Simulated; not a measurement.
# LuAs, PBE: a self-consistent calculation at fixed positions

Program: an electronic-structure code (development build), plane waves with its own PAW datasets. The cell is a known structure type with other elements put in, at an estimated volume. It was generated, and needn't be a real material.

## Input

Lengths are in Å, energies in eV and positions fractional. Keys for the starting density, mixing and convergence are left out.

```yaml
crystal:
  lattice:
    - [3.625124, 0.0, 0.0]
    - [0.0, 3.625124, 0.0]
    - [0.0, 0.0, 3.625124]
  atoms:
    - { symbol: Lu, position: [0.0, 0.0, 0.0] }
    - { symbol: As, position: [0.5, 0.5, 0.5] }
kpoints:
  mp_grid: { grid: [5, 5, 5], shift: [0.0, 0.0, 0.0] }
magnetization:
  spin_polarized: false
scf:
  occupations: { method: methfessel_paxton, width: 0.0129 }
  lower_state_search: "off"
hamiltonian:
  pseudopotentials: { kind: paw }
  xc: pbe
basis:
  ecutwfc: 420
```

## Result

- Free energy: -19590.2667 eV per cell, -9795.1334 eV per atom (its zero depends on the PAW datasets)
- Energy extrapolated to zero smearing: -19590.2667 eV per cell
- Valence electrons: 40
- k-points at the start of the run: 10
- Spin: not polarised

Electrons near each atom are the smooth valence density's integral over a sphere (radii in Å: Lu 1.40, As 1.40). The spheres may overlap, only waves up to 11 Å⁻¹ are summed, and the values aren't ionic charges.

| Atom | Electrons |
|---|---|
| Lu 1 | 22.75 |
| As 2 | 14.08 |

Long-wave Fourier components of the smooth valence density, as its integral over the cell times exp(-iG·r), in electrons:

| h k l | d, Å | Re | Im |
|---|---|---|---|
| 0 0 1 | 3.625 | 7.54 | 0.00 |
| 0 1 0 | 3.625 | 7.54 | 0.00 |
| 1 0 0 | 3.625 | 7.54 | 0.00 |
| 0 1 1 | 2.563 | 24.5 | 0.00 |
| 0 1 -1 | 2.563 | 24.5 | 0.00 |
| 1 0 1 | 2.563 | 24.5 | 0.00 |
| 1 0 -1 | 2.563 | 24.5 | 0.00 |
| 1 1 0 | 2.563 | 24.5 | 0.00 |
| 1 -1 0 | 2.563 | 24.5 | 0.00 |
| 1 1 1 | 2.093 | 5.80 | 0.00 |
| 1 1 -1 | 2.093 | 5.80 | 0.00 |
| 1 -1 1 | 2.093 | 5.80 | 0.00 |
| 1 -1 -1 | 2.093 | 5.80 | 0.00 |
| 0 0 2 | 1.813 | 17.6 | 0.00 |

This state isn't known to be the ground state.
